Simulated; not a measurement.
# Mo2O8Cl2Re2, PBE: a self-consistent calculation at fixed positions

Program: an electronic-structure code (development build), plane waves with its own PAW datasets. The cell is a known structure type with other elements put in, then strained and with its atoms displaced. It was generated, and needn't be a real material.

## Input

Lengths are in Å, energies in eV and positions fractional. Keys for the starting density, mixing and convergence are left out.

```yaml
crystal:
  lattice:
    - [6.677029, -0.047611, 0.033271]
    - [-0.047611, 6.774013, 0.014665]
    - [0.025327, 0.011164, 5.103294]
  atoms:
    - { symbol: Mo, position: [0.748984, 0.254401, 0.001267] }
    - { symbol: Mo, position: [0.249488, 0.751611, 0.999693] }
    - { symbol: O, position: [0.251352, 0.958763, 0.201588] }
    - { symbol: O, position: [0.542479, 0.250679, 0.20733] }
    - { symbol: O, position: [0.25055, 0.541564, 0.203774] }
    - { symbol: O, position: [0.961244, 0.243068, 0.204864] }
    - { symbol: O, position: [0.750695, 0.034808, 0.79036] }
    - { symbol: O, position: [0.038422, 0.755493, 0.791063] }
    - { symbol: O, position: [0.750601, 0.465925, 0.794976] }
    - { symbol: O, position: [0.460016, 0.755158, 0.790885] }
    - { symbol: Cl, position: [0.250038, 0.251058, 0.719531] }
    - { symbol: Cl, position: [0.747217, 0.74816, 0.293188] }
    - { symbol: Re, position: [0.245411, 0.248953, 0.280167] }
    - { symbol: Re, position: [0.746456, 0.750857, 0.723731] }
kpoints:
  mp_grid: { grid: [3, 3, 4], shift: [0.0, 0.0, 0.5] }
magnetization:
  spin_polarized: false
scf:
  occupations: { method: fermi_dirac }
  lower_state_search: "off"
hamiltonian:
  pseudopotentials: { kind: paw }
  xc: pbe
basis:
  ecutwfc: 420
```

## Result

- Free energy: -38345.4710 eV per cell, -2738.9622 eV per atom (its zero depends on the PAW datasets)
- Energy extrapolated to zero smearing: -38345.3186 eV per cell
- Valence electrons: 120
- k-points at the start of the run: 18
- Spin: not polarised

Electrons near each atom are the smooth valence density's integral over a sphere (radii in Å: Mo 1.40, O 0.95, Cl 1.28, Re 1.40). The spheres may overlap, only waves up to 11 Å⁻¹ are summed, and the values aren't ionic charges.

| Atom | Electrons |
|---|---|
| Mo 1 | 14.39 |
| Mo 2 | 14.57 |
| O 3 | 5.81 |
| O 4 | 5.83 |
| O 5 | 5.79 |
| O 6 | 5.82 |
| O 7 | 5.75 |
| O 8 | 5.80 |
| O 9 | 5.81 |
| O 10 | 5.84 |
| Cl 11 | 6.33 |
| Cl 12 | 6.36 |
| Re 13 | 13.95 |
| Re 14 | 14.14 |

Long-wave Fourier components of the smooth valence density, as its integral over the cell times exp(-iG·r), in electrons:

| h k l | d, Å | Re | Im |
|---|---|---|---|
| 0 1 0 | 6.774 | 0.45 | 0.48 |
| 1 0 0 | 6.676 | -0.03 | 0.08 |
| 0 0 1 | 5.103 | 26.7 | 0.24 |
| 1 -1 0 | 4.789 | 2.12 | 0.14 |
| 1 1 0 | 4.721 | -1.56 | -1.06 |
| 0 1 1 | 4.085 | -26.4 | 0.10 |
| 1 0 1 | 4.074 | -25.7 | -0.68 |
| 0 1 -1 | 4.067 | 26.2 | -0.34 |
| 1 0 -1 | 4.035 | 25.7 | -0.01 |
| 1 -1 1 | 3.499 | -24.9 | -0.21 |
| 1 -1 -1 | 3.485 | -25.0 | -1.07 |
| 1 1 1 | 3.483 | 24.8 | -1.19 |
| 1 1 -1 | 3.448 | 25.1 | 0.39 |
| 0 2 0 | 3.387 | -45.0 | 0.77 |

This state isn't known to be the ground state.
